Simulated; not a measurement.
# F5Bi, HSE06: a self-consistent calculation at fixed positions

Program: an electronic-structure code (development build), plane waves with its own PAW datasets. The cell is strained, with displaced atoms. It was generated, and needn't be a real material.

## Input

Lengths are in Å, energies in eV and positions fractional. Keys for the starting density, mixing and convergence are left out.

```yaml
crystal:
  lattice:
    - [0.010268, -0.015166, 4.189993]
    - [3.279657, -3.199118, 2.114787]
    - [3.330668, 3.260397, -2.098808]
  atoms:
    - { symbol: F, position: [0.1154, 0.150183, 0.383179] }
    - { symbol: F, position: [0.281014, 0.617055, 0.176284] }
    - { symbol: F, position: [0.884416, 0.823094, 0.618661] }
    - { symbol: F, position: [0.751407, 0.334368, 0.822108] }
    - { symbol: Bi, position: [0.018484, 0.966783, 0.990446] }
    - { symbol: F, position: [0.484533, 0.016604, 0.014514] }
kpoints:
  mp_grid: { grid: [3, 2, 2], shift: [0, 0, 0] }
magnetization:
  spin_polarized: false
scf:
  occupations: { method: fermi_dirac }
hamiltonian:
  pseudopotentials: { kind: paw }
  xc: hse06
basis:
  ecutwfc: 420
```

## Result

The hybrid ran on the mesh above. Its free energy and density were then corrected to a 5×4×4 mesh, by adding the change that a PBE run showed between the two meshes.

- Free energy: -16436.4704 eV per cell, -2739.4117 eV per atom (its zero depends on the PAW datasets)
- Valence electrons: 50
- k-points at the start of the run: 8
- Spin: not polarised

Electrons near each atom are the smooth valence density's integral over a sphere (radii in Å: F 0.96, Bi 1.40). The spheres may overlap, only waves up to 11 Å⁻¹ are summed, and the values aren't ionic charges.

| Atom | Electrons |
|---|---|
| F 1 | 6.70 |
| F 2 | 6.82 |
| F 3 | 6.78 |
| F 4 | 6.80 |
| Bi 5 | 13.85 |
| F 6 | 6.79 |

Long-wave Fourier components of the smooth valence density, as the integral over the cell of the density times exp(-iG·r), in electrons:

| h k l | d, Å | Re | Im |
|---|---|---|---|
| 0 0 1 | 4.658 | 13.0 | 0.11 |
| 0 1 0 | 4.571 | 15.2 | 0.76 |
| 1 1 0 | 3.547 | 10.6 | 1.15 |
| 1 0 -1 | 3.531 | 11.7 | -3.72 |
| 1 1 -1 | 3.524 | 10.9 | 0.58 |
| 1 0 0 | 3.501 | 10.7 | -1.49 |
| 0 1 1 | 3.305 | 7.42 | 0.99 |
| 0 1 -1 | 3.222 | 5.07 | -0.27 |
| 1 1 1 | 2.421 | 4.34 | 1.43 |
| 1 0 -2 | 2.418 | 3.57 | -3.72 |
| 1 2 0 | 2.403 | -16.6 | -1.01 |
| 1 1 -2 | 2.399 | -17.0 | -2.27 |
| 1 0 1 | 2.389 | -17.0 | 0.53 |
| 1 -1 -1 | 2.386 | -16.0 | -0.67 |

This state isn't known to be the ground state.
